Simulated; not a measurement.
# Au2Sn2Ca2Ho2Sb2, PBE: a self-consistent calculation at fixed positions

Program: an electronic-structure code (development build), plane waves with its own PAW datasets. The cell is a stack of two films. It was generated, and needn't be a real material.

## Input

Lengths are in Å, energies in eV and positions fractional. Keys for the starting density, mixing and convergence are left out.

```yaml
crystal:
  lattice:
    - [5.202474, 0.002073, 0.023799]
    - [2.033673, -3.992082, 0.040062]
    - [0.05966, -0.098264, 12.779488]
  atoms:
    - { symbol: Au, position: [0.793266, 0.871081, 0.391141] }
    - { symbol: Au, position: [0.379413, 0.095905, 0.163618] }
    - { symbol: Sn, position: [0.610582, 0.447569, 0.109431] }
    - { symbol: Sn, position: [0.879557, 0.29862, 0.315319] }
    - { symbol: Ca, position: [0.963549, 0.736659, 0.085875] }
    - { symbol: Ca, position: [0.312782, 0.633917, 0.401043] }
    - { symbol: Ho, position: [0.641711, 0.65657, 0.577385] }
    - { symbol: Ho, position: [0.311798, 0.31217, 0.831135] }
    - { symbol: Sb, position: [0.994889, 0.983294, 0.704665] }
    - { symbol: Sb, position: [0.656491, 0.685652, 0.939864] }
kpoints:
  mp_grid: { grid: [4, 5, 2], shift: [0.0, 0.0, 0.5] }
magnetization:
  spin_polarized: false
scf:
  occupations: { method: fermi_dirac }
  lower_state_search: "off"
hamiltonian:
  pseudopotentials: { kind: paw }
  xc: pbe
basis:
  ecutwfc: 420
```

## Result

- Free energy: -77583.6351 eV per cell, -7758.3635 eV per atom (its zero depends on the PAW datasets)
- Energy extrapolated to zero smearing: -77582.8856 eV per cell
- Valence electrons: 158
- k-points at the start of the run: 20
- Spin: not polarised

Electrons near each atom are the smooth valence density's integral over a sphere (radii in Å: Au 1.40, Sn 1.40, Ca 1.40, Ho 1.40, Sb 1.40). The spheres may overlap, only waves up to 11 Å⁻¹ are summed, and the values aren't ionic charges.

| Atom | Electrons |
|---|---|
| Au 1 | 18.26 |
| Au 2 | 18.01 |
| Sn 3 | 12.79 |
| Sn 4 | 12.63 |
| Ca 5 | 8.85 |
| Ca 6 | 8.78 |
| Ho 7 | 18.95 |
| Ho 8 | 18.92 |
| Sb 9 | 13.17 |
| Sb 10 | 13.46 |

Long-wave Fourier components of the smooth valence density, as its integral over the cell times exp(-iG·r), in electrons:

| h k l | d, Å | Re | Im |
|---|---|---|---|
| 0 0 1 | 12.778 | 2.05 | -12.4 |
| 0 0 2 | 6.389 | -4.52 | 1.50 |
| 1 0 0 | 4.637 | -14.8 | 21.2 |
| 1 0 1 | 4.360 | -1.10 | -16.2 |
| 1 0 -1 | 4.357 | -24.4 | -18.6 |
| 0 0 3 | 4.259 | -6.25 | -15.3 |
| 1 1 0 | 4.074 | -14.8 | -5.41 |
| 0 1 0 | 3.993 | -4.26 | 11.2 |
| 1 1 1 | 3.900 | -13.7 | 4.11 |
| 1 1 -1 | 3.863 | -12.3 | 3.74 |
| 0 1 1 | 3.828 | -9.25 | -23.9 |
| 0 1 -1 | 3.794 | -3.73 | -13.6 |
| 1 0 2 | 3.755 | -10.9 | 33.2 |
| 1 0 -2 | 3.750 | -17.3 | 13.0 |

This state isn't known to be the ground state.
